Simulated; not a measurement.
# Ni2Si2As, a composed functional: a self-consistent calculation at fixed positions

Program: an electronic-structure code (development build), plane waves with its own PAW datasets. The cell is a known structure type with other elements put in, at an estimated volume. It was generated, and needn't be a real material.

## Input

Lengths are in Å, energies in eV and positions fractional. Keys for the starting density, mixing and convergence are left out.

```yaml
crystal:
  lattice:
    - [0.0, 3.904796, 0.0]
    - [3.904796, 0.0, 0.0]
    - [1.952398, 1.952398, -4.746811]
  atoms:
    - { symbol: Ni, position: [0.75, 0.25, 0.5] }
    - { symbol: Ni, position: [0.25, 0.75, 0.5] }
    - { symbol: Si, position: [0.375, 0.375, 0.25] }
    - { symbol: Si, position: [0.625, 0.625, 0.75] }
    - { symbol: As, position: [0.0, 0.0, 0.0] }
kpoints:
  mp_grid: { grid: [3, 3, 3], shift: [0, 0, 0] }
magnetization:
  spin_polarized: false
scf:
  occupations: { method: fermi_dirac, width: 0.1024 }
hamiltonian:
  pseudopotentials: { kind: paw }
  xc: { preset: r2scan0, exx: 0.073 }
basis:
  ecutwfc: 500
```

## Result

The hybrid ran on the mesh above. Its free energy and density were then corrected to a 5×5×4 mesh, by adding the change that an r2SCAN run showed between the two meshes.

- Free energy: -17830.7627 eV per cell, -3566.1525 eV per atom (its zero depends on the PAW datasets)
- Valence electrons: 59
- k-points at the start of the run: 6
- Spin: not polarised

Electrons near each atom are the smooth valence density's integral over a sphere (radii in Å: Ni 1.38, Si 1.40, As 1.40). The spheres may overlap, only waves up to 11 Å⁻¹ are summed, and the values aren't ionic charges.

| Atom | Electrons |
|---|---|
| Ni 1 | 18.02 |
| Ni 2 | 18.02 |
| Si 3 | 3.64 |
| Si 4 | 3.64 |
| As 5 | 13.72 |

Long-wave Fourier components of the smooth valence density, as its integral over the cell times exp(-iG·r), in electrons:

| h k l | d, Å | Re | Im |
|---|---|---|---|
| 0 0 1 | 4.747 | -19.4 | 0.00 |
| 0 1 0 | 3.611 | 8.79 | 0.00 |
| 0 1 1 | 3.611 | 8.79 | 0.00 |
| 1 0 0 | 3.611 | 8.79 | 0.00 |
| 1 0 1 | 3.611 | 8.79 | 0.00 |
| 1 1 1 | 2.761 | -15.2 | 0.00 |
| 1 -1 0 | 2.761 | -15.2 | 0.00 |
| 0 1 2 | 2.458 | 9.27 | 0.00 |
| 0 1 -1 | 2.458 | 9.27 | 0.00 |
| 1 0 2 | 2.458 | 9.27 | 0.00 |
| 1 0 -1 | 2.458 | 9.27 | 0.00 |
| 1 1 0 | 2.387 | 32.4 | 0.00 |
| 1 -1 1 | 2.387 | 32.3 | 0.00 |
| 1 -1 -1 | 2.387 | 32.3 | 0.00 |

This state isn't known to be the ground state.
